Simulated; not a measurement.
# CoSe4GeCu2, PBE: a self-consistent calculation at fixed positions

Program: an electronic-structure code (development build), plane waves with its own PAW datasets. The cell is a known structure type with other elements put in, then strained and with its atoms displaced. It was generated, and needn't be a real material.

## Input

Lengths are in Å, energies in eV and positions fractional. Keys for the starting density, mixing and convergence are left out.

```yaml
crystal:
  lattice:
    - [-0.016824, 5.722278, -0.065742]
    - [5.732998, -0.016824, 0.051088]
    - [2.807093, 2.91835, -5.787506]
  atoms:
    - { symbol: Co, position: [0.027072, 0.014754, 0.97021] }
    - { symbol: Se, position: [0.379325, 0.38434, 0.739841] }
    - { symbol: Se, position: [0.606327, 0.128167, 0.257537] }
    - { symbol: Se, position: [0.899403, 0.892547, 0.758789] }
    - { symbol: Se, position: [0.096802, 0.625344, 0.261669] }
    - { symbol: Ge, position: [0.479733, 0.473177, 0.011946] }
    - { symbol: Cu, position: [0.733287, 0.253694, 0.498062] }
    - { symbol: Cu, position: [0.251762, 0.765805, 0.505615] }
kpoints:
  mp_grid: { grid: [4, 4, 3], shift: [0.5, 0.0, 0.5] }
magnetization:
  spin_polarized: false
scf:
  occupations: { method: fermi_dirac }
  lower_state_search: "off"
hamiltonian:
  pseudopotentials: { kind: paw }
  xc: pbe
basis:
  ecutwfc: 420
```

## Result

- Free energy: -44548.3253 eV per cell, -5568.5407 eV per atom (its zero depends on the PAW datasets)
- Energy extrapolated to zero smearing: -44548.1950 eV per cell
- Valence electrons: 133
- k-points at the start of the run: 24
- Spin: not polarised

Electrons near each atom are the smooth valence density's integral over a sphere (radii in Å: Co 1.39, Se 1.40, Ge 1.40, Cu 1.40). The spheres may overlap, only waves up to 11 Å⁻¹ are summed, and the values aren't ionic charges.

| Atom | Electrons |
|---|---|
| Co 1 | 16.48 |
| Se 2 | 15.08 |
| Se 3 | 15.04 |
| Se 4 | 15.03 |
| Se 5 | 14.96 |
| Ge 6 | 12.76 |
| Cu 7 | 18.46 |
| Cu 8 | 18.47 |

Long-wave Fourier components of the smooth valence density, as its integral over the cell times exp(-iG·r), in electrons:

| h k l | d, Å | Re | Im |
|---|---|---|---|
| 0 0 1 | 5.778 | -9.31 | 2.37 |
| 1 0 1 | 5.174 | 8.96 | 1.65 |
| 0 1 0 | 5.172 | 4.90 | -4.17 |
| 0 1 1 | 5.100 | 2.95 | 1.96 |
| 1 0 0 | 5.081 | 2.72 | -4.81 |
| 1 -1 0 | 4.061 | -6.84 | -9.23 |
| 1 1 1 | 4.038 | -6.75 | 8.38 |
| 1 -1 1 | 3.368 | 51.3 | 49.6 |
| 1 1 2 | 3.316 | 49.7 | -43.5 |
| 1 1 0 | 3.304 | 53.3 | 44.4 |
| 1 -1 -1 | 3.279 | 57.3 | -44.7 |
| 1 0 2 | 3.230 | -3.03 | 5.89 |
| 0 1 -1 | 3.224 | 3.37 | -5.80 |
| 0 1 2 | 3.171 | 2.70 | 5.46 |

This state isn't known to be the ground state.
